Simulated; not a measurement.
# NB, PBE: a self-consistent calculation at fixed positions

Program: an electronic-structure code (development build), plane waves with its own PAW datasets. The system is an isolated atom, molecule or cluster in a periodic box.

## Input

Lengths are in Å, energies in eV and positions fractional. Keys for the starting density, mixing and convergence are left out.

```yaml
crystal:
  lattice:
    - [8.242374, 0.0, 0.0]
    - [0.0, 7.185069, 0.0]
    - [0.0, 0.0, 9.890539]
  atoms:
    - { symbol: "N", position: [0.581272, 0.017657, 0.710344] }
    - { symbol: B, position: [0.479035, 0.031998, 0.819066] }
kpoints:
  mp_grid: { grid: [1, 1, 1], shift: [0.0, 0.0, 0.0] }
magnetization:
  spin_polarized: false
scf:
  occupations: { method: fermi_dirac }
  lower_state_search: "off"
hamiltonian:
  pseudopotentials: { kind: paw }
  xc: pbe
basis:
  ecutwfc: 420
```

## Result

- Free energy: -533.2041 eV per cell, -266.6020 eV per atom (its zero depends on the PAW datasets)
- Energy extrapolated to zero smearing: -533.0789 eV per cell
- Valence electrons: 8
- k-points at the start of the run: 1
- Spin: not polarised

Electrons near each atom are the smooth valence density's integral over a sphere (radii in Å: N 1.02, B 1.15). The spheres may overlap, only waves up to 11 Å⁻¹ are summed, and the values aren't ionic charges.

| Atom | Electrons |
|---|---|
| N 1 | 4.63 |
| B 2 | 2.90 |

Long-wave Fourier components of the smooth valence density, as its integral over the cell times exp(-iG·r), in electrons:

| h k l | d, Å | Re | Im |
|---|---|---|---|
| 0 0 1 | 9.890 | -0.23 | 7.18 |
| 1 0 0 | 8.242 | -6.71 | 2.14 |
| 0 1 0 | 7.185 | 7.06 | -0.99 |
| 1 0 1 | 6.332 | -1.88 | -6.65 |
| 1 0 -1 | 6.332 | 2.14 | 5.40 |
| 0 1 1 | 5.813 | 0.60 | 6.33 |
| 0 1 -1 | 5.813 | -1.16 | -6.41 |
| 1 1 0 | 5.416 | -5.73 | 2.81 |
| 1 -1 0 | 5.416 | -6.14 | 1.13 |
| 0 0 2 | 4.945 | -5.24 | -0.64 |
| 1 1 1 | 4.750 | -2.48 | -5.69 |
| 1 1 -1 | 4.750 | 2.70 | 4.64 |
| 1 -1 1 | 4.750 | -0.84 | -6.15 |
| 1 -1 -1 | 4.750 | 1.35 | 4.94 |

This state isn't known to be the ground state.
